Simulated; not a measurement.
# S20Ge5Hg5Cu10, PBE: a self-consistent calculation at fixed positions

Program: an electronic-structure code (development build), plane waves with its own PAW datasets. The cell is a slab in vacuum. It was generated, and needn't be a real material.

## Input

Lengths are in Å, energies in eV and positions fractional. Keys for the starting density, mixing and convergence are left out.

```yaml
crystal:
  lattice:
    - [5.56343, 0.0, 0.0]
    - [2.811963, 6.001537, 0.0]
    - [0.0, 0.0, 40.82527528]
  atoms:
    - { symbol: S, position: [0.330939, 0.877565, 0.23913713] }
    - { symbol: S, position: [0.123465, 0.297138, 0.36079262] }
    - { symbol: S, position: [0.902871, 0.703882, 0.48194873] }
    - { symbol: S, position: [0.699355, 0.132566, 0.60120682] }
    - { symbol: S, position: [0.46877, 0.56218, 0.72003589] }
    - { symbol: S, position: [0.027642, 0.484693, 0.26443937] }
    - { symbol: S, position: [0.813308, 0.904651, 0.38652389] }
    - { symbol: S, position: [0.602652, 0.326636, 0.50411393] }
    - { symbol: S, position: [0.376979, 0.747572, 0.62518423] }
    - { symbol: S, position: [0.15927, 0.166736, 0.74528836] }
    - { symbol: S, position: [0.706921, 0.066141, 0.29642927] }
    - { symbol: S, position: [0.473949, 0.492181, 0.4161061] }
    - { symbol: S, position: [0.273742, 0.902668, 0.53580437] }
    - { symbol: S, position: [0.051666, 0.334969, 0.65540054] }
    - { symbol: S, position: [0.856876, 0.742887, 0.77623401] }
    - { symbol: S, position: [0.582465, 0.298494, 0.20820435] }
    - { symbol: S, position: [0.378073, 0.716679, 0.32992677] }
    - { symbol: S, position: [0.169634, 0.124204, 0.44915312] }
    - { symbol: S, position: [0.961913, 0.546915, 0.56742274] }
    - { symbol: S, position: [0.734504, 0.967678, 0.68940343] }
    - { symbol: Ge, position: [0.420925, 0.176926, 0.25316629] }
    - { symbol: Ge, position: [0.199462, 0.593284, 0.37317946] }
    - { symbol: Ge, position: [0.981615, 0.028785, 0.49383189] }
    - { symbol: Ge, position: [0.762466, 0.44258, 0.61347354] }
    - { symbol: Ge, position: [0.563564, 0.854026, 0.73311089] }
    - { symbol: Hg, position: [0.813656, 0.386223, 0.31385374] }
    - { symbol: Hg, position: [0.589319, 0.820748, 0.43380256] }
    - { symbol: Hg, position: [0.375934, 0.225972, 0.55298086] }
    - { symbol: Hg, position: [0.168827, 0.654689, 0.6729846] }
    - { symbol: Hg, position: [0.956999, 0.065787, 0.79179565] }
    - { symbol: Cu, position: [0.108572, 0.780111, 0.28440711] }
    - { symbol: Cu, position: [0.90786, 0.200336, 0.40200487] }
    - { symbol: Cu, position: [0.683259, 0.624251, 0.52245051] }
    - { symbol: Cu, position: [0.457496, 0.0496, 0.64211532] }
    - { symbol: Cu, position: [0.260254, 0.466205, 0.7642659] }
    - { symbol: Cu, position: [0.716316, 0.577618, 0.22366045] }
    - { symbol: Cu, position: [0.494186, 0.002513, 0.34352604] }
    - { symbol: Cu, position: [0.279213, 0.412588, 0.46430031] }
    - { symbol: Cu, position: [0.07588, 0.834993, 0.58380467] }
    - { symbol: Cu, position: [0.852639, 0.255465, 0.70355528] }
kpoints:
  mp_grid: { grid: [4, 3, 1], shift: [0.0, 0.0, 0.0] }
magnetization:
  spin_polarized: false
scf:
  occupations: { method: fermi_dirac }
  lower_state_search: "off"
hamiltonian:
  pseudopotentials: { kind: paw }
  xc: pbe
efield:
  axis: 3
  dipole_correction: true
  amplitude: 0.013
basis:
  ecutwfc: 420
```

## Result

- Free energy: -174842.8513 eV per cell, -4371.0713 eV per atom (its zero depends on the PAW datasets)
- Energy extrapolated to zero smearing: -174842.6681 eV per cell
- Valence electrons: 480
- k-points at the start of the run: 7
- Spin: not polarised

Electrons near each atom are the smooth valence density's integral over a sphere (radii in Å: S 1.32, Ge 1.40, Hg 1.40, Cu 1.40). The spheres may overlap, only waves up to 11 Å⁻¹ are summed, and the values aren't ionic charges.

| Atom | Electrons |
|---|---|
| S 1 | 5.26 |
| S 2 | 5.49 |
| S 3 | 5.42 |
| S 4 | 5.42 |
| S 5 | 5.45 |
| S 6 | 5.39 |
| S 7 | 5.41 |
| S 8 | 5.44 |
| S 9 | 5.45 |
| S 10 | 5.39 |
| S 11 | 5.41 |
| S 12 | 5.40 |
| S 13 | 5.43 |
| S 14 | 5.42 |
| S 15 | 5.34 |
| S 16 | 5.16 |
| S 17 | 5.39 |
| S 18 | 5.44 |
| S 19 | 5.39 |
| S 20 | 5.41 |
| Ge 21 | 13.08 |
| Ge 22 | 13.19 |
| Ge 23 | 13.12 |
| Ge 24 | 13.11 |
| Ge 25 | 13.09 |
| Hg 26 | 18.65 |
| Hg 27 | 18.67 |
| Hg 28 | 18.65 |
| Hg 29 | 18.69 |
| Hg 30 | 18.59 |
| Cu 31 | 18.62 |
| Cu 32 | 18.63 |
| Cu 33 | 18.78 |
| Cu 34 | 18.63 |
| Cu 35 | 18.41 |
| Cu 36 | 18.42 |
| Cu 37 | 18.66 |
| Cu 38 | 18.69 |
| Cu 39 | 18.70 |
| Cu 40 | 18.62 |

Long-wave Fourier components of the smooth valence density, as its integral over the cell times exp(-iG·r), in electrons:

| h k l | d, Å | Re | Im |
|---|---|---|---|
| 0 0 1 | 40.825 | -242 | 8.63 |
| 0 0 2 | 20.413 | -73.1 | 5.26 |
| 0 0 3 | 13.608 | 47.9 | -5.63 |
| 0 0 4 | 10.206 | 56.8 | -9.24 |
| 0 0 5 | 8.165 | 0.05 | 1.95 |
| 0 0 6 | 6.804 | -32.0 | 9.03 |
| 0 1 0 | 6.002 | -1.55 | -5.83 |
| 0 1 1 | 5.938 | 4.16 | 14.3 |
| 0 1 -1 | 5.938 | -9.15 | -13.7 |
| 0 0 7 | 5.832 | -20.7 | 3.49 |
| 0 1 2 | 5.758 | 11.0 | 12.3 |
| 0 1 -2 | 5.758 | -4.89 | -6.41 |
| 0 1 3 | 5.491 | -3.64 | -6.60 |
| 0 1 -3 | 5.491 | 30.0 | 7.16 |

This state isn't known to be the ground state.
